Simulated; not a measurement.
# NH3, r2SCAN: a self-consistent calculation at fixed positions

Program: an electronic-structure code (development build), plane waves with its own PAW datasets. The system is an isolated atom, molecule or cluster in a periodic box.

## Input

Lengths are in Å, energies in eV and positions fractional. Keys for the starting density, mixing and convergence are left out.

```yaml
crystal:
  lattice:
    - [10.863614, 0.0, 0.0]
    - [0.0, 10.726428, 0.0]
    - [0.0, 0.0, 11.055132]
  atoms:
    - { symbol: "N", position: [0.519541233, 0.52070414, 0.480956656] }
    - { symbol: H, position: [0.557654083, 0.448003312, 0.438737009] }
    - { symbol: H, position: [0.442345917, 0.551996688, 0.43468276] }
    - { symbol: H, position: [0.481958598, 0.489100115, 0.56531724] }
kpoints:
  mp_grid: { grid: [1, 1, 1], shift: [0.0, 0.0, 0.0] }
magnetization:
  spin_polarized: false
scf:
  occupations: { method: fixed }
  lower_state_search: "off"
hamiltonian:
  pseudopotentials: { kind: paw }
  xc: r2scan
basis:
  ecutwfc: 500
```

## Result

- Free energy: -433.5459 eV per cell, -108.3865 eV per atom (its zero depends on the PAW datasets)
- Valence electrons: 8
- k-points at the start of the run: 1
- Spin: not polarised

Electrons near each atom are the smooth valence density's integral over a sphere (radii in Å: N 1.02, H 0.66). The spheres may overlap, only waves up to 11 Å⁻¹ are summed, and the values aren't ionic charges.

| Atom | Electrons |
|---|---|
| N 1 | 5.39 |
| H 2 | 1.00 |
| H 3 | 0.93 |
| H 4 | 0.87 |

Long-wave Fourier components of the smooth valence density, as its integral over the cell times exp(-iG·r), in electrons:

| h k l | d, Å | Re | Im |
|---|---|---|---|
| 0 0 1 | 11.055 | -7.52 | -0.93 |
| 1 0 0 | 10.864 | -7.57 | 0.60 |
| 0 1 0 | 10.726 | -7.57 | 0.68 |
| 1 0 1 | 7.749 | 7.21 | 0.28 |
| 1 0 -1 | 7.749 | 7.03 | -1.44 |
| 0 1 1 | 7.698 | 7.22 | 0.21 |
| 0 1 -1 | 7.698 | 7.03 | -1.51 |
| 1 1 0 | 7.633 | 7.18 | -1.20 |
| 1 -1 0 | 7.633 | 7.15 | 0.08 |
| 1 1 1 | 6.281 | -6.94 | 0.32 |
| 1 1 -1 | 6.281 | -6.58 | 2.00 |
| 1 -1 1 | 6.281 | -6.73 | -0.82 |
| 1 -1 -1 | 6.281 | -6.75 | 0.68 |
| 0 0 2 | 5.528 | 6.26 | 1.63 |

This state isn't known to be the ground state.
